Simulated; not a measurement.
# K2Hf2Ag2Se6, PBE: a self-consistent calculation at fixed positions

Program: an electronic-structure code (development build), plane waves with its own PAW datasets. The cell is a known structure type with other elements put in, then strained and with its atoms displaced. It was generated, and needn't be a real material.

## Input

Lengths are in Å, energies in eV and positions fractional. Keys for the starting density, mixing and convergence are left out.

```yaml
crystal:
  lattice:
    - [4.211841, 0.004155, 0.034011]
    - [2.098552, -7.435601, 0.015237]
    - [-0.087445, -0.002563, -10.693967]
  atoms:
    - { symbol: K, position: [0.713201, 0.514589, 0.740413] }
    - { symbol: K, position: [0.293086, 0.468308, 0.242328] }
    - { symbol: Hf, position: [0.989672, 0.003429, 0.99378] }
    - { symbol: Hf, position: [0.030903, 0.997316, 0.492735] }
    - { symbol: Ag, position: [0.440456, 0.092195, 0.74046] }
    - { symbol: Ag, position: [0.535557, 0.911249, 0.222694] }
    - { symbol: Se, position: [0.07157, 0.850525, 0.750138] }
    - { symbol: Se, position: [0.883416, 0.100904, 0.235978] }
    - { symbol: Se, position: [0.35865, 0.278119, 0.982247] }
    - { symbol: Se, position: [0.6003, 0.707048, 0.435844] }
    - { symbol: Se, position: [0.678959, 0.698312, 0.067175] }
    - { symbol: Se, position: [0.353407, 0.241925, 0.553272] }
kpoints:
  mp_grid: { grid: [5, 3, 2], shift: [0.5, 0.0, 0.0] }
magnetization:
  spin_polarized: false
scf:
  occupations: { method: fermi_dirac }
  lower_state_search: "off"
hamiltonian:
  pseudopotentials: { kind: paw }
  xc: pbe
basis:
  ecutwfc: 420
```

## Result

- Free energy: -82522.8825 eV per cell, -6876.9069 eV per atom (its zero depends on the PAW datasets)
- Energy extrapolated to zero smearing: -82522.8794 eV per cell
- Valence electrons: 204
- k-points at the start of the run: 16
- Spin: not polarised

Electrons near each atom are the smooth valence density's integral over a sphere (radii in Å: K 1.40, Hf 1.40, Ag 1.40, Se 1.40). The spheres may overlap, only waves up to 11 Å⁻¹ are summed, and the values aren't ionic charges.

| Atom | Electrons |
|---|---|
| K 1 | 7.82 |
| K 2 | 7.86 |
| Hf 3 | 23.54 |
| Hf 4 | 23.54 |
| Ag 5 | 18.16 |
| Ag 6 | 18.36 |
| Se 7 | 15.01 |
| Se 8 | 15.23 |
| Se 9 | 14.90 |
| Se 10 | 14.92 |
| Se 11 | 15.07 |
| Se 12 | 15.19 |

Long-wave Fourier components of the smooth valence density, as its integral over the cell times exp(-iG·r), in electrons:

| h k l | d, Å | Re | Im |
|---|---|---|---|
| 0 0 1 | 10.693 | 3.99 | -5.52 |
| 0 1 0 | 7.438 | 72.0 | 0.99 |
| 0 1 1 | 6.107 | 12.1 | -0.43 |
| 0 1 -1 | 6.105 | -14.4 | -0.55 |
| 0 0 2 | 5.346 | 14.2 | -13.7 |
| 0 1 2 | 4.342 | -0.98 | -10.7 |
| 0 1 -2 | 4.340 | 8.64 | -4.22 |
| 1 0 0 | 4.054 | -2.43 | -2.77 |
| 1 1 0 | 4.050 | 3.91 | -1.29 |
| 1 0 -1 | 3.811 | -18.9 | 4.01 |
| 1 1 -1 | 3.807 | 9.38 | 10.4 |
| 1 0 1 | 3.771 | 25.2 | 14.6 |
| 1 1 1 | 3.768 | -14.5 | 8.96 |
| 0 2 0 | 3.719 | 17.8 | -10.1 |

This state isn't known to be the ground state.
